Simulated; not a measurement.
# Sn4Lu4Ag4, r2SCAN: a self-consistent calculation at fixed positions

Program: an electronic-structure code (development build), plane waves with its own PAW datasets. The cell is strained, with displaced atoms. It was generated, and needn't be a real material.

## Input

Lengths are in Å, energies in eV and positions fractional. Keys for the starting density, mixing and convergence are left out.

```yaml
crystal:
  lattice:
    - [6.74505, 3.932021, -0.008795]
    - [-2.192933, 3.836036, 0.010502]
    - [-0.015054, 0.010229, 6.977399]
  atoms:
    - { symbol: Sn, position: [0.181147, 0.49851, 0.292912] }
    - { symbol: Sn, position: [0.65641, 0.000486, 0.246704] }
    - { symbol: Sn, position: [0.301179, 0.02216, 0.777525] }
    - { symbol: Sn, position: [0.821946, 0.485999, 0.787608] }
    - { symbol: Lu, position: [0.960572, 0.036194, 0.991243] }
    - { symbol: Lu, position: [0.493846, 0.541156, 0.99498] }
    - { symbol: Lu, position: [0.983302, 0.990235, 0.511171] }
    - { symbol: Lu, position: [0.50837, 0.438422, 0.534489] }
    - { symbol: Ag, position: [0.169576, 0.540167, 0.679464] }
    - { symbol: Ag, position: [0.670875, 0.989604, 0.671183] }
    - { symbol: Ag, position: [0.35119, 0.999395, 0.168173] }
    - { symbol: Ag, position: [0.788355, 0.495631, 0.191503] }
kpoints:
  mp_grid: { grid: [3, 4, 3], shift: [0.5, 0.5, 0.0] }
magnetization:
  spin_polarized: false
scf:
  occupations: { method: methfessel_paxton, width: 0.2708 }
  lower_state_search: "off"
hamiltonian:
  pseudopotentials: { kind: paw }
  xc: r2scan
basis:
  ecutwfc: 500
```

## Result

- Free energy: -113547.2107 eV per cell, -9462.2676 eV per atom (its zero depends on the PAW datasets)
- Energy extrapolated to zero smearing: -113547.2155 eV per cell
- Valence electrons: 232
- k-points at the start of the run: 18
- Spin: not polarised

Electrons near each atom are the smooth valence density's integral over a sphere (radii in Å: Sn 1.40, Lu 1.40, Ag 1.40). The spheres may overlap, only waves up to 11 Å⁻¹ are summed, and the values aren't ionic charges.

| Atom | Electrons |
|---|---|
| Sn 1 | 12.48 |
| Sn 2 | 12.81 |
| Sn 3 | 12.66 |
| Sn 4 | 12.73 |
| Lu 5 | 23.00 |
| Lu 6 | 23.09 |
| Lu 7 | 22.97 |
| Lu 8 | 23.05 |
| Ag 9 | 18.52 |
| Ag 10 | 18.52 |
| Ag 11 | 18.51 |
| Ag 12 | 18.55 |

Long-wave Fourier components of the smooth valence density, as the integral over the cell of the density times exp(-iG·r), in electrons:

| h k l | d, Å | Re | Im |
|---|---|---|---|
| 1 0 0 | 7.807 | -7.18 | 9.89 |
| 0 0 1 | 6.977 | 1.64 | 8.04 |
| 1 0 -1 | 5.208 | -8.14 | -2.35 |
| 1 0 1 | 5.197 | -1.79 | 8.60 |
| 0 1 0 | 4.418 | 2.02 | -3.89 |
| 2 0 0 | 3.904 | 17.6 | 5.96 |
| 1 1 0 | 3.859 | 35.2 | 5.29 |
| 1 -1 0 | 3.831 | 27.6 | 4.25 |
| 0 1 1 | 3.741 | 0.78 | 2.61 |
| 0 1 -1 | 3.725 | 2.35 | 5.35 |
| 0 0 2 | 3.489 | 4.27 | -39.3 |
| 2 0 -1 | 3.410 | -12.3 | 26.9 |
| 2 0 1 | 3.403 | 8.18 | 36.7 |
| 1 1 1 | 3.381 | -13.4 | -31.0 |

This state isn't known to be the ground state.
